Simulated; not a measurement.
# MnGa6Gd2, PBE: a self-consistent calculation at fixed positions

Program: an electronic-structure code (development build), plane waves with its own PAW datasets. The cell matches entry 1522449 of the Crystallography Open Database, at 1.039 times its volume per atom.

## Input

Lengths are in Å, energies in eV and positions fractional. Keys for the starting density, mixing and convergence are left out.

```yaml
crystal:
  lattice:
    - [0.0, 4.43416125, 4.43416125]
    - [4.43416125, 0.0, 4.43416125]
    - [4.43416125, 4.43416125, 0.0]
  atoms:
    - { symbol: Mn, position: [0.5, 0.5, 0.5] }
    - { symbol: Ga, position: [0.7812, 0.2188, 0.2188] }
    - { symbol: Ga, position: [0.2188, 0.7812, 0.2188] }
    - { symbol: Ga, position: [0.2188, 0.7812, 0.7812] }
    - { symbol: Ga, position: [0.7812, 0.2188, 0.7812] }
    - { symbol: Ga, position: [0.2188, 0.2188, 0.7812] }
    - { symbol: Ga, position: [0.7812, 0.7812, 0.2188] }
    - { symbol: Gd, position: [0.25, 0.25, 0.25] }
    - { symbol: Gd, position: [0.75, 0.75, 0.75] }
kpoints:
  mp_grid: { grid: [4, 4, 4], shift: [0.0, 0.0, 0.0] }
magnetization:
  spin_polarized: true
scf:
  occupations: { method: cold, width: 0.0356 }
hamiltonian:
  pseudopotentials: { kind: paw }
  xc: pbe
basis:
  ecutwfc: 420
```

## Result

- Free energy: -45266.0557 eV per cell, -5029.5617 eV per atom (its zero depends on the PAW datasets)
- Energy extrapolated to zero smearing: -45266.0556 eV per cell
- Valence electrons: 129
- k-points at the start of the run: 36 (the crystal's symmetry wasn't imposed)
- Spin: collinear
- Total spin moment of the cell: about -11.2 μB

Electrons near each atom are the smooth valence density's integral over a sphere (radii in Å: Mn 1.40, Ga 1.40, Gd 1.40). The spheres may overlap, only waves up to 11 Å⁻¹ are summed, and the values aren't ionic charges. The spin moments are the program's own, from other spheres that don't overlap.

| Atom | Electrons | Spin moment, μB |
|---|---|---|
| Mn 1 | 14.56 | 2.66 |
| Ga 2 | 12.07 | 0.00 |
| Ga 3 | 12.07 | 0.00 |
| Ga 4 | 12.07 | 0.00 |
| Ga 5 | 12.07 | 0.00 |
| Ga 6 | 12.07 | 0.00 |
| Ga 7 | 12.07 | 0.00 |
| Gd 8 | 15.75 | -6.94 |
| Gd 9 | 15.75 | -6.94 |

Long-wave Fourier components of the smooth valence density, as its integral over the cell times exp(-iG·r), in electrons:

| h k l | d, Å | Re | Im |
|---|---|---|---|
| 0 0 1 | 5.120 | 0.06 | 0.00 |
| 0 1 0 | 5.120 | 0.06 | 0.00 |
| 1 0 0 | 5.120 | 0.06 | 0.00 |
| 1 1 1 | 5.120 | 0.06 | 0.00 |
| 0 1 1 | 4.434 | 8.69 | 0.00 |
| 1 0 1 | 4.434 | 8.69 | 0.00 |
| 1 1 0 | 4.434 | 8.69 | 0.00 |
| 0 1 -1 | 3.135 | 16.4 | 0.00 |
| 1 0 -1 | 3.135 | 16.4 | 0.00 |
| 1 1 2 | 3.135 | 16.4 | 0.00 |
| 1 2 1 | 3.135 | 16.4 | 0.00 |
| 1 -1 0 | 3.135 | 16.4 | 0.00 |
| 2 1 1 | 3.135 | 16.4 | 0.00 |
| 0 1 2 | 2.674 | -12.4 | 0.00 |

This state isn't known to be the ground state.
